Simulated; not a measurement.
# O4Zr2, B3LYP: a self-consistent calculation at fixed positions

Program: an electronic-structure code (development build), plane waves with its own PAW datasets. The cell matches entry 1525705 of the Crystallography Open Database, at 1.000 times its volume per atom.

## Input

Lengths are in Å, energies in eV and positions fractional. Keys for the starting density, mixing and convergence are left out.

```yaml
crystal:
  lattice:
    - [3.5781, 0.0, 0.0]
    - [0.0, 3.5781, 0.0]
    - [0.0, 0.0, 5.1623]
  atoms:
    - { symbol: O, position: [0.0, 0.5, 0.0484] }
    - { symbol: O, position: [0.0, 0.5, 0.5484] }
    - { symbol: O, position: [0.5, 0.0, 0.4516] }
    - { symbol: O, position: [0.5, 0.0, 0.9516] }
    - { symbol: Zr, position: [0.0, 0.0, 0.0] }
    - { symbol: Zr, position: [0.5, 0.5, 0.5] }
kpoints:
  mp_grid: { grid: [3, 3, 2], shift: [0, 0, 0] }
magnetization:
  spin_polarized: false
scf:
  occupations: { method: fermi_dirac }
hamiltonian:
  pseudopotentials: { kind: paw }
  xc: b3lyp
basis:
  ecutwfc: 420
```

## Result

The hybrid ran on the mesh above. Its free energy and density were then corrected to a 5×5×4 mesh, by adding the change that a BLYP run showed between the two meshes.

- Free energy: -10669.8832 eV per cell, -1778.3139 eV per atom (its zero depends on the PAW datasets)
- Valence electrons: 48
- k-points at the start of the run: 6
- Spin: not polarised

Electrons near each atom are the smooth valence density's integral over a sphere (radii in Å: O 0.95, Zr 1.40). The spheres may overlap, only waves up to 11 Å⁻¹ are summed, and the values aren't ionic charges.

| Atom | Electrons |
|---|---|
| O 1 | 6.08 |
| O 2 | 6.08 |
| O 3 | 6.08 |
| O 4 | 6.08 |
| Zr 5 | 11.97 |
| Zr 6 | 11.97 |

Long-wave Fourier components of the smooth valence density, as its integral over the cell times exp(-iG·r), in electrons:

| h k l | d, Å | Re | Im |
|---|---|---|---|
| 0 1 1 | 2.941 | 11.6 | 0.00 |
| 0 1 -1 | 2.941 | 11.6 | 0.00 |
| 1 0 1 | 2.941 | 11.6 | 0.00 |
| 1 0 -1 | 2.941 | 11.6 | 0.00 |
| 0 0 2 | 2.581 | 24.0 | 0.00 |
| 1 1 0 | 2.530 | -6.86 | 0.00 |
| 1 -1 0 | 2.530 | -6.86 | 0.00 |
| 0 1 2 | 2.093 | 0.00 | 7.64 |
| 0 1 -2 | 2.093 | 0.00 | -7.64 |
| 1 0 2 | 2.093 | 0.00 | -7.64 |
| 1 0 -2 | 2.093 | 0.00 | 7.64 |
| 1 1 2 | 1.807 | -3.56 | 0.00 |
| 1 1 -2 | 1.807 | -3.56 | 0.00 |
| 1 -1 2 | 1.807 | -3.56 | 0.00 |

This state isn't known to be the ground state.
